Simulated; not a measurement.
# Ni4As4, r2SCAN: a self-consistent calculation at fixed positions

Program: an electronic-structure code (development build), plane waves with its own PAW datasets. The cell is strained, with displaced atoms. It was generated, and needn't be a real material.

## Input

Lengths are in Å, energies in eV and positions fractional. Keys for the starting density, mixing and convergence are left out.

```yaml
crystal:
  lattice:
    - [5.325617, 3.063728, -0.017668]
    - [-1.763146, 3.042841, 0.082877]
    - [-0.071818, 0.095248, 4.94705]
  atoms:
    - { symbol: Ni, position: [0.964693, 0.04509, 0.990275] }
    - { symbol: Ni, position: [0.496441, 0.484104, 0.935168] }
    - { symbol: Ni, position: [0.021215, 0.047569, 0.53726] }
    - { symbol: Ni, position: [0.467299, 0.488422, 0.530378] }
    - { symbol: As, position: [0.179788, 0.471706, 0.275069] }
    - { symbol: As, position: [0.654635, 0.983934, 0.285924] }
    - { symbol: As, position: [0.345692, 0.973214, 0.774006] }
    - { symbol: As, position: [0.830556, 0.542106, 0.738062] }
kpoints:
  mp_grid: { grid: [3, 5, 4], shift: [0.5, 0.0, 0.0] }
magnetization:
  spin_polarized: false
scf:
  occupations: { method: fermi_dirac, width: 0.0183 }
  lower_state_search: "off"
hamiltonian:
  pseudopotentials: { kind: paw }
  xc: r2scan
basis:
  ecutwfc: 500
```

## Result

- Free energy: -42838.7991 eV per cell, -5354.8499 eV per atom (its zero depends on the PAW datasets)
- Energy extrapolated to zero smearing: -42838.7964 eV per cell
- Valence electrons: 132
- k-points at the start of the run: 31
- Spin: not polarised

Electrons near each atom are the smooth valence density's integral over a sphere (radii in Å: Ni 1.38, As 1.40). The spheres may overlap, only waves up to 11 Å⁻¹ are summed, and the values aren't ionic charges.

| Atom | Electrons |
|---|---|
| Ni 1 | 18.08 |
| Ni 2 | 18.76 |
| Ni 3 | 18.39 |
| Ni 4 | 18.81 |
| As 5 | 14.48 |
| As 6 | 14.20 |
| As 7 | 14.87 |
| As 8 | 14.54 |

Long-wave Fourier components of the smooth valence density, as the integral over the cell of the density times exp(-iG·r), in electrons:

| h k l | d, Å | Re | Im |
|---|---|---|---|
| 1 0 0 | 6.144 | -3.11 | -2.72 |
| 0 0 1 | 4.943 | -4.49 | 14.5 |
| 1 0 -1 | 3.862 | 0.77 | 9.14 |
| 1 0 1 | 3.841 | -0.59 | 1.49 |
| 0 1 0 | 3.514 | -0.81 | -7.03 |
| 2 0 0 | 3.072 | 33.0 | 9.25 |
| 1 -1 0 | 3.054 | 36.0 | 11.3 |
| 1 1 0 | 3.046 | 29.4 | -1.63 |
| 0 1 1 | 2.930 | -0.29 | -3.99 |
| 0 1 -1 | 2.802 | 5.68 | 3.82 |
| 1 -1 -1 | 2.651 | -32.6 | -11.2 |
| 1 1 1 | 2.639 | 32.0 | 10.6 |
| 2 0 -1 | 2.616 | 33.3 | -3.77 |
| 2 0 1 | 2.602 | -30.7 | 19.6 |

This state isn't known to be the ground state. Spin polarisation was switched off, and a magnetic state may lie much lower.
